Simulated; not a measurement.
# Pd3Cd, RPBE with spin-orbit coupling: a self-consistent calculation at fixed positions

Program: an electronic-structure code (development build), plane waves with its own PAW datasets. The cell is a known structure type with other elements put in, at an estimated volume. It was generated, and needn't be a real material.

## Input

Lengths are in Å, energies in eV and positions fractional. Keys for the starting density, mixing and convergence are left out.

```yaml
crystal:
  lattice:
    - [4.127963, 0.0, 0.0]
    - [0.0, 4.127963, 0.0]
    - [0.0, 0.0, 4.127963]
  atoms:
    - { symbol: Pd, position: [0.0, 0.5, 0.5], spin: 1, spin_axis: [1.0, 0.0, 0.0] }
    - { symbol: Pd, position: [0.5, 0.0, 0.5], spin: 1, spin_axis: [1.0, 0.0, 0.0] }
    - { symbol: Pd, position: [0.5, 0.5, 0.0], spin: 1, spin_axis: [1.0, 0.0, 0.0] }
    - { symbol: Cd, position: [0.0, 0.0, 0.0] }
kpoints:
  mp_grid: { grid: [4, 4, 4], shift: [0.0, 0.0, 0.0] }
magnetization:
  noncollinear: true
  spin_orbit: true
scf:
  occupations: { method: gaussian, width: 0.0535 }
hamiltonian:
  pseudopotentials: { kind: paw_fr }
  xc: rpbe
basis:
  ecutwfc: 420
```

## Result

- Free energy: -29214.2313 eV per cell, -7303.5578 eV per atom (its zero depends on the PAW datasets)
- Energy extrapolated to zero smearing: -29214.2288 eV per cell
- Valence electrons: 74
- k-points at the start of the run: 18
- Spin: spinor wavefunctions, with every site's spin moment under 0.01 μB

Electrons near each atom are the smooth valence density's integral over a sphere (radii in Å: Pd 1.40, Cd 1.40). The spheres may overlap, only waves up to 11 Å⁻¹ are summed, and the values aren't ionic charges.

| Atom | Electrons |
|---|---|
| Pd 1 | 17.15 |
| Pd 2 | 17.15 |
| Pd 3 | 17.15 |
| Cd 4 | 18.75 |

Long-wave Fourier components of the smooth valence density, as its integral over the cell times exp(-iG·r), in electrons:

| h k l | d, Å | Re | Im |
|---|---|---|---|
| 0 0 1 | 4.128 | 1.74 | 0.00 |
| 0 1 0 | 4.128 | 1.74 | 0.00 |
| 1 0 0 | 4.128 | 1.74 | 0.00 |
| 0 1 1 | 2.919 | 1.79 | 0.00 |
| 0 1 -1 | 2.919 | 1.79 | 0.00 |
| 1 0 1 | 2.919 | 1.79 | 0.00 |
| 1 0 -1 | 2.919 | 1.79 | 0.00 |
| 1 1 0 | 2.919 | 1.79 | 0.00 |
| 1 -1 0 | 2.919 | 1.79 | 0.00 |
| 1 1 1 | 2.383 | 39.1 | 0.00 |
| 1 1 -1 | 2.383 | 39.1 | 0.00 |
| 1 -1 1 | 2.383 | 39.1 | 0.00 |
| 1 -1 -1 | 2.383 | 39.1 | 0.00 |
| 0 0 2 | 2.064 | 33.0 | 0.00 |

This state isn't known to be the ground state.
